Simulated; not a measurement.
# PtCoF6, PBE: a self-consistent calculation at fixed positions

Program: an electronic-structure code (development build), plane waves with its own PAW datasets. The cell is strained, with displaced atoms. It was generated, and needn't be a real material.

## Input

Lengths are in Å, energies in eV and positions fractional. Keys for the starting density, mixing and convergence are left out.

```yaml
crystal:
  lattice:
    - [4.848228, 0.042244, 0.125666]
    - [-2.38753, 4.413155, -0.057694]
    - [0.091307, -2.950718, 4.481987]
  atoms:
    - { symbol: Pt, position: [0.986699, 0.96346, 0.995832] }
    - { symbol: Co, position: [0.479449, 0.989275, 0.510624] }
    - { symbol: F, position: [0.242792, 0.910946, 0.79879] }
    - { symbol: F, position: [0.908639, 0.11203, 0.764012] }
    - { symbol: F, position: [0.66713, 0.535526, 0.745917] }
    - { symbol: F, position: [0.79737, 0.142605, 0.274248] }
    - { symbol: F, position: [0.119712, 0.902729, 0.231166] }
    - { symbol: F, position: [0.349891, 0.493312, 0.250923] }
kpoints:
  mp_grid: { grid: [4, 5, 4], shift: [0.0, 0.5, 0.0] }
magnetization:
  spin_polarized: false
scf:
  occupations: { method: fermi_dirac }
  lower_state_search: "off"
hamiltonian:
  pseudopotentials: { kind: paw }
  xc: pbe
basis:
  ecutwfc: 420
```

## Result

- Free energy: -22487.5192 eV per cell, -2810.9399 eV per atom (its zero depends on the PAW datasets)
- Energy extrapolated to zero smearing: -22487.4141 eV per cell
- Valence electrons: 77
- k-points at the start of the run: 42
- Spin: not polarised

Electrons near each atom are the smooth valence density's integral over a sphere (radii in Å: Pt 1.40, Co 1.39, F 0.96). The spheres may overlap, only waves up to 11 Å⁻¹ are summed, and the values aren't ionic charges.

| Atom | Electrons |
|---|---|
| Pt 1 | 20.14 |
| Co 2 | 16.56 |
| F 3 | 7.08 |
| F 4 | 6.78 |
| F 5 | 6.91 |
| F 6 | 6.84 |
| F 7 | 7.03 |
| F 8 | 6.73 |

Long-wave Fourier components of the smooth valence density, as the integral over the cell of the density times exp(-iG·r), in electrons:

| h k l | d, Å | Re | Im |
|---|---|---|---|
| 0 0 1 | 4.481 | 1.35 | 1.06 |
| 0 1 -1 | 4.208 | 3.17 | 1.48 |
| 1 0 0 | 4.135 | 4.23 | -1.46 |
| 1 -1 0 | 3.977 | 3.36 | -2.71 |
| 0 1 0 | 3.704 | 31.9 | 2.83 |
| 1 -1 1 | 3.648 | 32.7 | -2.56 |
| 1 0 -1 | 3.537 | 31.7 | 0.62 |
| 1 0 1 | 2.705 | 17.0 | -0.96 |
| 0 1 -2 | 2.676 | 15.5 | 1.77 |
| 1 -1 -1 | 2.574 | 14.1 | -3.24 |
| 1 1 -1 | 2.542 | 6.38 | 7.14 |
| 1 -2 1 | 2.504 | 5.98 | -4.93 |
| 2 -1 0 | 2.421 | 9.53 | 2.80 |
| 1 -1 2 | 2.314 | -7.42 | -2.62 |

This state isn't known to be the ground state. Spin polarisation was switched off, and a magnetic state may lie much lower.
